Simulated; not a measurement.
# B3N6LiSr4, a composed functional: a self-consistent calculation at fixed positions

Program: an electronic-structure code (development build), plane waves with its own PAW datasets. The cell is strained, with displaced atoms. It was generated, and needn't be a real material.

## Input

Lengths are in Å, energies in eV and positions fractional. Keys for the starting density, mixing and convergence are left out.

```yaml
crystal:
  lattice:
    - [-3.827124, 3.719625, 3.737465]
    - [3.739637, -3.782308, 3.712661]
    - [3.837832, 3.793016, -3.800148]
  atoms:
    - { symbol: B, position: [0.003303, 0.510395, 0.51027] }
    - { symbol: B, position: [0.467268, 0.978412, 0.484065] }
    - { symbol: B, position: [0.508697, 0.524902, 0.023076] }
    - { symbol: "N", position: [0.992431, 0.323198, 0.313057] }
    - { symbol: "N", position: [0.315581, 0.985318, 0.319088] }
    - { symbol: "N", position: [0.001782, 0.696019, 0.702729] }
    - { symbol: "N", position: [0.683631, 0.016322, 0.695196] }
    - { symbol: "N", position: [0.310263, 0.304064, 0.002145] }
    - { symbol: "N", position: [0.673264, 0.687095, 0.01238] }
    - { symbol: Li, position: [0.990703, 0.991807, 0.006515] }
    - { symbol: Sr, position: [0.505631, 0.497673, 0.516787] }
    - { symbol: Sr, position: [0.510711, 0.010472, 0.031383] }
    - { symbol: Sr, position: [0.987799, 0.993944, 0.519299] }
    - { symbol: Sr, position: [0.021058, 0.530535, 0.035049] }
kpoints:
  mp_grid: { grid: [4, 4, 4], shift: [0.5, 0.0, 0.0] }
magnetization:
  spin_polarized: false
scf:
  occupations: { method: fermi_dirac }
  lower_state_search: "off"
hamiltonian:
  pseudopotentials: { kind: paw }
  xc: { exchange: { rpw86: 0.69, slater: 0.31 }, correlation: pbe }
basis:
  ecutwfc: 420
```

## Result

- Free energy: -17077.0529 eV per cell, -1219.7895 eV per atom (its zero depends on the PAW datasets)
- Energy extrapolated to zero smearing: -17077.0528 eV per cell
- Valence electrons: 82
- k-points at the start of the run: 32
- Spin: not polarised

Electrons near each atom are the smooth valence density's integral over a sphere (radii in Å: B 1.15, N 1.02, Li 1.40, Sr 1.40). The spheres may overlap, only waves up to 11 Å⁻¹ are summed, and the values aren't ionic charges.

| Atom | Electrons |
|---|---|
| B 1 | 3.84 |
| B 2 | 4.51 |
| B 3 | 4.29 |
| N 4 | 4.96 |
| N 5 | 5.27 |
| N 6 | 4.95 |
| N 7 | 4.88 |
| N 8 | 4.88 |
| N 9 | 5.18 |
| Li 10 | 2.75 |
| Sr 11 | 8.06 |
| Sr 12 | 8.11 |
| Sr 13 | 8.08 |
| Sr 14 | 8.12 |

Long-wave Fourier components of the smooth valence density, as its integral over the cell times exp(-iG·r), in electrons:

| h k l | d, Å | Re | Im |
|---|---|---|---|
| 1 0 -1 | 5.374 | 2.17 | -1.30 |
| 0 0 1 | 5.341 | 2.67 | -1.98 |
| 0 1 -1 | 5.334 | 1.51 | 0.03 |
| 1 -1 0 | 5.327 | 1.06 | -0.60 |
| 0 1 0 | 5.250 | 2.71 | 2.04 |
| 1 0 0 | 5.245 | 1.87 | 0.08 |
| 1 -1 -1 | 3.788 | -5.46 | -3.14 |
| 1 -1 1 | 3.756 | -4.77 | 3.81 |
| 1 1 -1 | 3.724 | -5.21 | -1.31 |
| 1 0 -2 | 3.116 | -11.2 | -0.59 |
| 0 1 -2 | 3.099 | -9.46 | -0.31 |
| 1 1 -2 | 3.096 | -9.93 | -0.19 |
| 2 -1 -1 | 3.092 | -11.7 | -2.68 |
| 1 -2 1 | 3.069 | -9.07 | 0.20 |

This state isn't known to be the ground state.
